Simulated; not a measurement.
# Pb2Rh3S2, a composed functional: a self-consistent calculation at fixed positions

Program: an electronic-structure code (development build), plane waves with its own PAW datasets. The cell is a known structure type with other elements put in, then strained and with its atoms displaced. It was generated, and needn't be a real material.

## Input

Lengths are in Å, energies in eV and positions fractional. Keys for the starting density, mixing and convergence are left out.

```yaml
crystal:
  lattice:
    - [2.893357, -1.666358, -4.59041]
    - [-0.127426, 3.568744, -4.751887]
    - [2.869007, 1.505161, 4.632491]
  atoms:
    - { symbol: Pb, position: [0.007932, 0.995059, 0.98633] }
    - { symbol: Pb, position: [0.508269, 0.510326, 0.513742] }
    - { symbol: Rh, position: [0.521007, 0.975347, 0.491235] }
    - { symbol: Rh, position: [0.004623, 0.506205, 0.49405] }
    - { symbol: Rh, position: [0.966102, 0.028957, 0.485376] }
    - { symbol: S, position: [0.267227, 0.316205, 0.862602] }
    - { symbol: S, position: [0.708905, 0.71318, 0.128688] }
kpoints:
  mp_grid: { grid: [4, 4, 4], shift: [0.5, 0.5, 0.0] }
magnetization:
  spin_polarized: false
scf:
  occupations: { method: methfessel_paxton, width: 0.2894 }
  lower_state_search: "off"
hamiltonian:
  pseudopotentials: { kind: paw }
  xc:
    exchange: { pbe: { weight: 1.0, kappa: 0.54, mu: 0.1849 } }
    correlation: { pbe: { weight: 1.0, beta: 0.0496 } }
basis:
  ecutwfc: 420
```

## Result

- Free energy: -44630.1036 eV per cell, -6375.7291 eV per atom (its zero depends on the PAW datasets)
- Energy extrapolated to zero smearing: -44630.1016 eV per cell
- Valence electrons: 91
- k-points at the start of the run: 32
- Spin: not polarised

Electrons near each atom are the smooth valence density's integral over a sphere (radii in Å: Pb 1.40, Rh 1.40, S 1.32). The spheres may overlap, only waves up to 11 Å⁻¹ are summed, and the values aren't ionic charges.

| Atom | Electrons |
|---|---|
| Pb 1 | 12.02 |
| Pb 2 | 12.02 |
| Rh 3 | 16.31 |
| Rh 4 | 16.28 |
| Rh 5 | 16.31 |
| S 6 | 5.32 |
| S 7 | 5.48 |

Long-wave Fourier components of the smooth valence density, as its integral over the cell times exp(-iG·r), in electrons:

| h k l | d, Å | Re | Im |
|---|---|---|---|
| 0 1 0 | 4.914 | 11.0 | 1.44 |
| 1 0 0 | 4.767 | 12.2 | 4.30 |
| 1 1 -1 | 4.653 | 11.8 | -1.72 |
| 0 0 1 | 4.609 | -35.7 | -0.60 |
| 0 1 -1 | 4.219 | -0.23 | 1.76 |
| 1 1 0 | 4.046 | -0.47 | -0.16 |
| 1 0 -1 | 4.035 | -0.45 | -4.43 |
| 1 -1 0 | 3.019 | 8.78 | 7.47 |
| 1 2 -1 | 2.964 | 9.28 | 3.48 |
| 1 0 1 | 2.878 | 7.14 | -4.43 |
| 0 1 1 | 2.877 | 6.36 | -1.68 |
| 2 1 -1 | 2.837 | 8.46 | -2.76 |
| 1 1 -2 | 2.824 | 6.26 | -0.31 |
| 0 2 -1 | 2.598 | -27.0 | 3.03 |

This state isn't known to be the ground state.
